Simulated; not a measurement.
# Si4Gd4Co2, PBE: a self-consistent calculation at fixed positions

Program: an electronic-structure code (development build), plane waves with its own PAW datasets. The cell is strained, with displaced atoms. It was generated, and needn't be a real material.

## Input

Lengths are in Å, energies in eV and positions fractional. Keys for the starting density, mixing and convergence are left out.

```yaml
crystal:
  lattice:
    - [-0.049025, 4.183936, -0.027983]
    - [5.193327, -2.154169, 0.03321]
    - [-0.428228, 2.155641, -8.589682]
  atoms:
    - { symbol: Si, position: [0.391231, 0.245259, 0.542798] }
    - { symbol: Si, position: [0.651414, 0.710015, 0.420437] }
    - { symbol: Gd, position: [0.173658, 0.281832, 0.903003] }
    - { symbol: Gd, position: [0.810155, 0.696709, 0.097682] }
    - { symbol: Gd, position: [0.980419, 0.667113, 0.681477] }
    - { symbol: Gd, position: [0.004597, 0.348679, 0.339776] }
    - { symbol: Co, position: [0.287905, 0.919917, 0.352467] }
    - { symbol: Co, position: [0.726339, 0.071416, 0.625226] }
    - { symbol: Si, position: [0.476869, 0.862589, 0.857653] }
    - { symbol: Si, position: [0.435241, 0.104119, 0.125409] }
kpoints:
  mp_grid: { grid: [5, 4, 2], shift: [0.5, 0.5, 0.0] }
magnetization:
  spin_polarized: false
scf:
  occupations: { method: fermi_dirac }
  lower_state_search: "off"
hamiltonian:
  pseudopotentials: { kind: paw }
  xc: pbe
basis:
  ecutwfc: 420
```

## Result

- Free energy: -50102.4019 eV per cell, -5010.2402 eV per atom (its zero depends on the PAW datasets)
- Energy extrapolated to zero smearing: -50100.8603 eV per cell
- Valence electrons: 122
- k-points at the start of the run: 20
- Spin: not polarised

Electrons near each atom are the smooth valence density's integral over a sphere (radii in Å: Si 1.40, Gd 1.40, Co 1.39). The spheres may overlap, only waves up to 11 Å⁻¹ are summed, and the values aren't ionic charges.

| Atom | Electrons |
|---|---|
| Si 1 | 3.63 |
| Si 2 | 3.54 |
| Gd 3 | 15.93 |
| Gd 4 | 16.00 |
| Gd 5 | 16.01 |
| Gd 6 | 16.07 |
| Co 7 | 16.98 |
| Co 8 | 16.88 |
| Si 9 | 3.58 |
| Si 10 | 3.56 |

Long-wave Fourier components of the smooth valence density, as its integral over the cell times exp(-iG·r), in electrons:

| h k l | d, Å | Re | Im |
|---|---|---|---|
| 0 0 1 | 8.574 | -11.7 | -1.01 |
| 0 1 0 | 5.161 | 7.02 | 1.35 |
| 0 1 -1 | 4.524 | -17.5 | 0.40 |
| 0 1 1 | 4.326 | -8.72 | 2.02 |
| 0 0 2 | 4.287 | -7.01 | 2.04 |
| 1 -1 1 | 3.837 | 20.9 | 0.06 |
| 1 -1 0 | 3.784 | -9.44 | -1.48 |
| 1 0 0 | 3.758 | 23.8 | 1.28 |
| 1 0 1 | 3.748 | -8.56 | -0.13 |
| 0 1 -2 | 3.383 | -20.2 | -3.65 |
| 1 -1 2 | 3.275 | 2.71 | 1.50 |
| 0 1 2 | 3.219 | 21.1 | -6.75 |
| 1 0 -1 | 3.200 | 8.91 | -4.48 |
| 1 0 2 | 3.181 | 34.8 | 4.18 |

This state isn't known to be the ground state.
